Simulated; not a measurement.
# Co6B6Se3, a composed functional: a self-consistent calculation at fixed positions

Program: an electronic-structure code (development build), plane waves with its own PAW datasets. The cell is a slab in vacuum. It was generated, and needn't be a real material.

## Input

Lengths are in Å, energies in eV and positions fractional. Keys for the starting density, mixing and convergence are left out.

```yaml
crystal:
  lattice:
    - [3.461819, 0.0, 0.0]
    - [0.329262, 3.610078, 0.0]
    - [0.0, 0.0, 29.52062416]
  atoms:
    - { symbol: Co, position: [0.075717, 0.544722, 0.32383904] }
    - { symbol: Co, position: [0.567397, 0.991573, 0.48098457] }
    - { symbol: Co, position: [0.056047, 0.433763, 0.63476092] }
    - { symbol: Co, position: [0.577453, 0.035624, 0.32638706] }
    - { symbol: Co, position: [0.082961, 0.449584, 0.48049474] }
    - { symbol: Co, position: [0.563644, 0.92932, 0.63426354] }
    - { symbol: B, position: [0.570336, 0.568566, 0.28793429] }
    - { symbol: B, position: [0.05438, 0.994377, 0.44208197] }
    - { symbol: B, position: [0.572304, 0.448885, 0.59502659] }
    - { symbol: B, position: [0.068533, 0.019201, 0.36178688] }
    - { symbol: B, position: [0.573276, 0.46788, 0.51906298] }
    - { symbol: B, position: [0.055559, 0.894204, 0.67092756] }
    - { symbol: Se, position: [0.57461, 0.511813, 0.40501794] }
    - { symbol: Se, position: [0.052546, 0.947781, 0.55838446] }
    - { symbol: Se, position: [0.565863, 0.396566, 0.71206571] }
kpoints:
  mp_grid: { grid: [5, 5, 1], shift: [0.0, 0.5, 0.0] }
magnetization:
  spin_polarized: false
scf:
  occupations: { method: methfessel_paxton, width: 0.0597 }
  lower_state_search: "off"
hamiltonian:
  pseudopotentials: { kind: paw }
  xc: { exchange: { rpw86: 0.84, b88: 0.16 }, correlation: pbe }
efield:
  axis: 3
  dipole_correction: true
basis:
  ecutwfc: 420
```

## Result

- Free energy: -48333.5597 eV per cell, -3222.2373 eV per atom (its zero depends on the PAW datasets)
- Energy extrapolated to zero smearing: -48333.5602 eV per cell
- Valence electrons: 168
- k-points at the start of the run: 13
- Spin: not polarised

Electrons near each atom are the smooth valence density's integral over a sphere (radii in Å: Co 1.39, B 1.15, Se 1.40). The spheres may overlap, only waves up to 11 Å⁻¹ are summed, and the values aren't ionic charges.

| Atom | Electrons |
|---|---|
| Co 1 | 17.17 |
| Co 2 | 17.24 |
| Co 3 | 17.21 |
| Co 4 | 17.18 |
| Co 5 | 17.24 |
| Co 6 | 17.21 |
| B 7 | 2.62 |
| B 8 | 2.75 |
| B 9 | 2.74 |
| B 10 | 2.80 |
| B 11 | 2.76 |
| B 12 | 2.72 |
| Se 13 | 14.75 |
| Se 14 | 14.76 |
| Se 15 | 14.67 |

Long-wave Fourier components of the smooth valence density, as its integral over the cell times exp(-iG·r), in electrons:

| h k l | d, Å | Re | Im |
|---|---|---|---|
| 0 0 1 | 29.521 | -116 | 1.73 |
| 0 0 2 | 14.760 | 13.8 | -0.92 |
| 0 0 3 | 9.840 | 38.9 | 0.98 |
| 0 0 4 | 7.380 | -14.7 | -1.48 |
| 0 0 5 | 5.904 | -30.4 | -7.59 |
| 0 0 6 | 4.920 | 40.8 | 28.4 |
| 0 0 7 | 4.217 | -19.9 | -40.6 |
| 0 0 8 | 3.690 | 1.95 | 22.2 |
| 0 1 0 | 3.610 | -9.48 | -4.24 |
| 0 1 1 | 3.583 | 6.84 | 1.34 |
| 0 1 -1 | 3.583 | -5.37 | -0.21 |
| 0 1 2 | 3.507 | 11.9 | -6.66 |
| 0 1 -2 | 3.507 | 13.4 | 14.5 |
| 1 0 0 | 3.447 | -10.2 | 6.09 |

This state isn't known to be the ground state.
